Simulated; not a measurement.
# Ni5S4PCl2, PBE: a self-consistent calculation at fixed positions

Program: an electronic-structure code (development build), plane waves with its own PAW datasets. The cell is a known structure type with other elements put in, at an estimated volume. It was generated, and needn't be a real material.

## Input

Lengths are in Å, energies in eV and positions fractional. Keys for the starting density, mixing and convergence are left out.

```yaml
crystal:
  lattice:
    - [-6.899153, 0.0, 0.0]
    - [0.0, 0.0, 5.842025]
    - [0.0, 5.179001, 2.921012]
  atoms:
    - { symbol: Ni, position: [0.5, 0.4009, 0.0] }
    - { symbol: Ni, position: [0.7793, 0.686, 0.3776] }
    - { symbol: Ni, position: [0.2207, 0.0636, 0.6224] }
    - { symbol: Ni, position: [0.2207, 0.686, 0.3776] }
    - { symbol: Ni, position: [0.7793, 0.0636, 0.6224] }
    - { symbol: S, position: [0.0, 0.4087, 0.7022] }
    - { symbol: S, position: [0.0, 0.1109, 0.2978] }
    - { symbol: P, position: [0.0, 0.4568, 0.0] }
    - { symbol: S, position: [0.2265, 0.6448, 0.0] }
    - { symbol: S, position: [0.7735, 0.6448, 0.0] }
    - { symbol: Cl, position: [0.5, 0.9399, 0.3446] }
    - { symbol: Cl, position: [0.5, 0.2845, 0.6554] }
kpoints:
  mp_grid: { grid: [3, 4, 4], shift: [0.5, 0.0, 0.5] }
magnetization:
  spin_polarized: false
scf:
  occupations: { method: fermi_dirac }
  lower_state_search: "off"
hamiltonian:
  pseudopotentials: { kind: paw }
  xc: pbe
basis:
  ecutwfc: 420
```

## Result

- Free energy: -35720.2156 eV per cell, -2976.6846 eV per atom (its zero depends on the PAW datasets)
- Energy extrapolated to zero smearing: -35719.8999 eV per cell
- Valence electrons: 133
- k-points at the start of the run: 12
- Spin: not polarised

Electrons near each atom are the smooth valence density's integral over a sphere (radii in Å: Ni 1.38, S 1.32, P 1.39, Cl 1.28). The spheres may overlap, only waves up to 11 Å⁻¹ are summed, and the values aren't ionic charges.

| Atom | Electrons |
|---|---|
| Ni 1 | 17.35 |
| Ni 2 | 17.36 |
| Ni 3 | 17.36 |
| Ni 4 | 17.36 |
| Ni 5 | 17.36 |
| S 6 | 5.67 |
| S 7 | 5.67 |
| P 8 | 6.53 |
| S 9 | 5.71 |
| S 10 | 5.71 |
| Cl 11 | 6.25 |
| Cl 12 | 6.25 |

Long-wave Fourier components of the smooth valence density, as its integral over the cell times exp(-iG·r), in electrons:

| h k l | d, Å | Re | Im |
|---|---|---|---|
| 1 0 0 | 6.899 | -1.01 | 0.00 |
| 0 0 1 | 5.179 | -26.7 | 0.00 |
| 0 1 1 | 5.088 | -1.16 | 5.24 |
| 0 1 0 | 5.088 | -1.16 | 5.24 |
| 1 0 1 | 4.142 | -16.3 | 0.00 |
| 1 0 -1 | 4.142 | -16.3 | 0.00 |
| 1 1 0 | 4.095 | 8.35 | 10.4 |
| 1 1 1 | 4.095 | 8.35 | 10.4 |
| 1 -1 0 | 4.095 | 8.35 | -10.4 |
| 1 -1 -1 | 4.095 | 8.35 | -10.4 |
| 2 0 0 | 3.450 | -28.7 | 0.00 |
| 0 1 2 | 2.972 | -55.5 | -30.2 |
| 0 1 -1 | 2.972 | -55.5 | -30.2 |
| 0 2 1 | 2.921 | 0.53 | 56.5 |

This state isn't known to be the ground state.
